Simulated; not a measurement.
# PbP2O6, r2SCAN: a self-consistent calculation at fixed positions

Program: an electronic-structure code (development build), plane waves with its own PAW datasets. The cell is a known structure type with other elements put in, at an estimated volume. It was generated, and needn't be a real material.

## Input

Lengths are in Å, energies in eV and positions fractional. Keys for the starting density, mixing and convergence are left out.

```yaml
crystal:
  lattice:
    - [2.525239, 4.373838, 0.0]
    - [-2.525239, 4.373838, 0.0]
    - [0.0, 0.0, 5.123922]
  atoms:
    - { symbol: Pb, position: [0.0, 0.0, 0.0] }
    - { symbol: P, position: [0.33333, 0.33334, 0.5] }
    - { symbol: P, position: [0.66667, 0.66666, 0.5] }
    - { symbol: O, position: [0.377, 0.623, 0.2965] }
    - { symbol: O, position: [0.0, 0.377, 0.2965] }
    - { symbol: O, position: [0.623, 0.0, 0.2965] }
    - { symbol: O, position: [0.0, 0.623, 0.7035] }
    - { symbol: O, position: [0.623, 0.377, 0.7035] }
    - { symbol: O, position: [0.377, 0.0, 0.7035] }
kpoints:
  mp_grid: { grid: [4, 4, 4], shift: [0.0, 0.0, 0.0] }
magnetization:
  spin_polarized: false
scf:
  occupations: { method: gaussian, width: 0.0568 }
  lower_state_search: "off"
hamiltonian:
  pseudopotentials: { kind: paw }
  xc: r2scan
basis:
  ecutwfc: 500
```

## Result

- Free energy: -16848.4394 eV per cell, -1872.0488 eV per atom (its zero depends on the PAW datasets)
- Energy extrapolated to zero smearing: -16848.4394 eV per cell
- Valence electrons: 60
- k-points at the start of the run: 13
- Spin: not polarised

Electrons near each atom are the smooth valence density's integral over a sphere (radii in Å: Pb 1.40, P 1.39, O 0.95). The spheres may overlap, only waves up to 11 Å⁻¹ are summed, and the values aren't ionic charges.

| Atom | Electrons |
|---|---|
| Pb 1 | 11.85 |
| P 2 | 5.70 |
| P 3 | 5.70 |
| O 4 | 5.68 |
| O 5 | 5.68 |
| O 6 | 5.68 |
| O 7 | 5.68 |
| O 8 | 5.68 |
| O 9 | 5.68 |

Long-wave Fourier components of the smooth valence density, as the integral over the cell of the density times exp(-iG·r), in electrons:

| h k l | d, Å | Re | Im |
|---|---|---|---|
| 0 0 1 | 5.124 | -4.93 | 0.00 |
| 0 1 0 | 4.374 | 2.77 | 0.00 |
| 1 0 0 | 4.374 | 2.77 | 0.00 |
| 1 1 0 | 4.374 | 2.77 | 0.00 |
| 1 1 1 | 3.327 | 11.1 | 0.00 |
| 1 1 -1 | 3.327 | 11.1 | 0.00 |
| 0 1 1 | 3.327 | 11.1 | 0.00 |
| 0 1 -1 | 3.327 | 11.1 | 0.00 |
| 1 0 1 | 3.327 | 11.1 | 0.00 |
| 1 0 -1 | 3.327 | 11.1 | 0.00 |
| 0 0 2 | 2.562 | -11.5 | 0.00 |
| 1 2 0 | 2.525 | -3.09 | 0.00 |
| 1 -1 0 | 2.525 | -3.09 | 0.00 |
| 2 1 0 | 2.525 | -3.09 | 0.00 |

This state isn't known to be the ground state.
